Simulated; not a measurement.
# S2CuAl, r2SCAN: a self-consistent calculation at fixed positions

Program: an electronic-structure code (development build), plane waves with its own PAW datasets. The cell is a known structure type with other elements put in, then strained and with its atoms displaced. It was generated, and needn't be a real material.

## Input

Lengths are in Å, energies in eV and positions fractional. Keys for the starting density, mixing and convergence are left out.

```yaml
crystal:
  lattice:
    - [1.658101, 2.889539, -0.007856]
    - [-1.766383, 2.952055, 0.001128]
    - [0.020023, -1.954144, 6.102165]
  atoms:
    - { symbol: S, position: [0.741998, 0.771307, 0.217799] }
    - { symbol: S, position: [0.260492, 0.237098, 0.760086] }
    - { symbol: Cu, position: [0.798959, 0.865795, 0.556485] }
    - { symbol: Al, position: [0.967791, 0.98985, 0.997054] }
kpoints:
  mp_grid: { grid: [6, 6, 3], shift: [0.0, 0.0, 0.0] }
magnetization:
  spin_polarized: false
scf:
  occupations: { method: fermi_dirac }
  lower_state_search: "off"
hamiltonian:
  pseudopotentials: { kind: paw }
  xc: r2scan
basis:
  ecutwfc: 500
```

## Result

- Free energy: -8986.1298 eV per cell, -2246.5324 eV per atom (its zero depends on the PAW datasets)
- Energy extrapolated to zero smearing: -8986.1297 eV per cell
- Valence electrons: 34
- k-points at the start of the run: 56
- Spin: not polarised

Electrons near each atom are the smooth valence density's integral over a sphere (radii in Å: S 1.32, Cu 1.40, Al 1.40). The spheres may overlap, only waves up to 11 Å⁻¹ are summed, and the values aren't ionic charges.

| Atom | Electrons |
|---|---|
| S 1 | 5.72 |
| S 2 | 5.74 |
| Cu 3 | 19.01 |
| Al 4 | 2.47 |

Long-wave Fourier components of the smooth valence density, as the integral over the cell of the density times exp(-iG·r), in electrons:

| h k l | d, Å | Re | Im |
|---|---|---|---|
| 0 0 1 | 6.100 | -13.3 | 6.19 |
| 0 0 2 | 3.050 | 6.38 | -10.3 |
| 0 1 0 | 2.963 | 10.7 | 10.8 |
| 1 1 -1 | 2.884 | 10.6 | -8.82 |
| 1 0 0 | 2.868 | 4.35 | 13.7 |
| 0 1 -1 | 2.849 | -9.54 | -12.8 |
| 1 1 0 | 2.779 | -11.5 | 12.4 |
| 1 0 -1 | 2.775 | -3.62 | -13.6 |
| 0 1 1 | 2.513 | -7.97 | -6.07 |
| 1 1 -2 | 2.464 | -9.18 | 3.67 |
| 1 0 1 | 2.447 | -4.66 | -10.1 |
| 0 1 -2 | 2.317 | -0.94 | 12.9 |
| 1 0 -2 | 2.282 | -5.62 | 11.7 |
| 1 1 1 | 2.280 | 1.92 | -12.3 |

This state isn't known to be the ground state.
